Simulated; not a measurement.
# S8Na4As4, a composed functional: a self-consistent calculation at fixed positions

Program: an electronic-structure code (development build), plane waves with its own PAW datasets. The cell is a known structure type with other elements put in, at an estimated volume, with no exact symmetry. It was generated, and needn't be a real material.

## Input

Lengths are in Å, energies in eV and positions fractional. Keys for the starting density, mixing and convergence are left out.

```yaml
crystal:
  lattice:
    - [4.3839306, -0.17006544, 4.36848006]
    - [-0.02915901, 11.27906364, -0.43468871]
    - [-3.73205728, -0.1497333, 4.16191763]
  atoms:
    - { symbol: S, position: [0.591153, 0.131692, 0.240833] }
    - { symbol: S, position: [0.404491, 0.621016, 0.269014] }
    - { symbol: S, position: [0.408955, 0.876018, 0.772364] }
    - { symbol: S, position: [0.601456, 0.382762, 0.728611] }
    - { symbol: Na, position: [0.514061, 0.120917, 0.732121] }
    - { symbol: Na, position: [0.493086, 0.622509, 0.776545] }
    - { symbol: Na, position: [0.48841, 0.870857, 0.277678] }
    - { symbol: Na, position: [0.504756, 0.37781, 0.225651] }
    - { symbol: S, position: [0.027475, 0.157394, 0.618383] }
    - { symbol: S, position: [0.985862, 0.662104, 0.867537] }
    - { symbol: S, position: [0.976078, 0.84089, 0.349483] }
    - { symbol: S, position: [0.019064, 0.340814, 0.14082] }
    - { symbol: As, position: [0.960114, 0.144991, 0.219946] }
    - { symbol: As, position: [0.046432, 0.637655, 0.281867] }
    - { symbol: As, position: [0.03943, 0.859106, 0.784427] }
    - { symbol: As, position: [0.972071, 0.362797, 0.727235] }
kpoints:
  mp_grid: { grid: [3, 2, 3], shift: [0.0, 0.5, 0.0] }
magnetization:
  spin_polarized: false
scf:
  occupations: { method: fermi_dirac, width: 0.0261 }
  lower_state_search: "off"
hamiltonian:
  pseudopotentials: { kind: paw }
  xc: { exchange: b88, correlation: none }
basis:
  ecutwfc: 420
```

## Result

- Free energy: -32319.0988 eV per cell, -2019.9437 eV per atom (its zero depends on the PAW datasets)
- Energy extrapolated to zero smearing: -32319.0988 eV per cell
- Valence electrons: 144
- k-points at the start of the run: 9
- Spin: not polarised

Electrons near each atom are the smooth valence density's integral over a sphere (radii in Å: S 1.32, Na 1.40, As 1.40). The spheres may overlap, only waves up to 11 Å⁻¹ are summed, and the values aren't ionic charges.

| Atom | Electrons |
|---|---|
| S 1 | 5.33 |
| S 2 | 5.36 |
| S 3 | 5.32 |
| S 4 | 5.29 |
| Na 5 | 8.24 |
| Na 6 | 8.24 |
| Na 7 | 8.24 |
| Na 8 | 8.24 |
| S 9 | 5.32 |
| S 10 | 5.34 |
| S 11 | 5.26 |
| S 12 | 5.35 |
| As 13 | 14.08 |
| As 14 | 13.97 |
| As 15 | 13.94 |
| As 16 | 13.88 |

Long-wave Fourier components of the smooth valence density, as the integral over the cell of the density times exp(-iG·r), in electrons:

| h k l | d, Å | Re | Im |
|---|---|---|---|
| 0 1 0 | 11.255 | -1.25 | 0.12 |
| 1 0 0 | 6.173 | 21.9 | -1.53 |
| 0 2 0 | 5.628 | -16.9 | 0.18 |
| 0 0 1 | 5.577 | 0.73 | -0.76 |
| 1 -1 0 | 5.540 | -16.6 | 1.46 |
| 1 1 0 | 5.294 | 15.8 | 0.24 |
| 0 1 -1 | 5.101 | -1.44 | 0.07 |
| 0 1 1 | 4.899 | -2.91 | 0.72 |
| 1 -2 0 | 4.275 | -16.2 | -0.45 |
| 1 0 1 | 4.246 | 0.32 | -0.05 |
| 1 -1 1 | 4.076 | 15.0 | -0.52 |
| 0 2 -1 | 4.066 | 20.3 | -1.03 |
| 1 2 0 | 4.052 | -15.2 | 0.63 |
| 1 0 -1 | 4.038 | 0.88 | 0.36 |

This state isn't known to be the ground state.
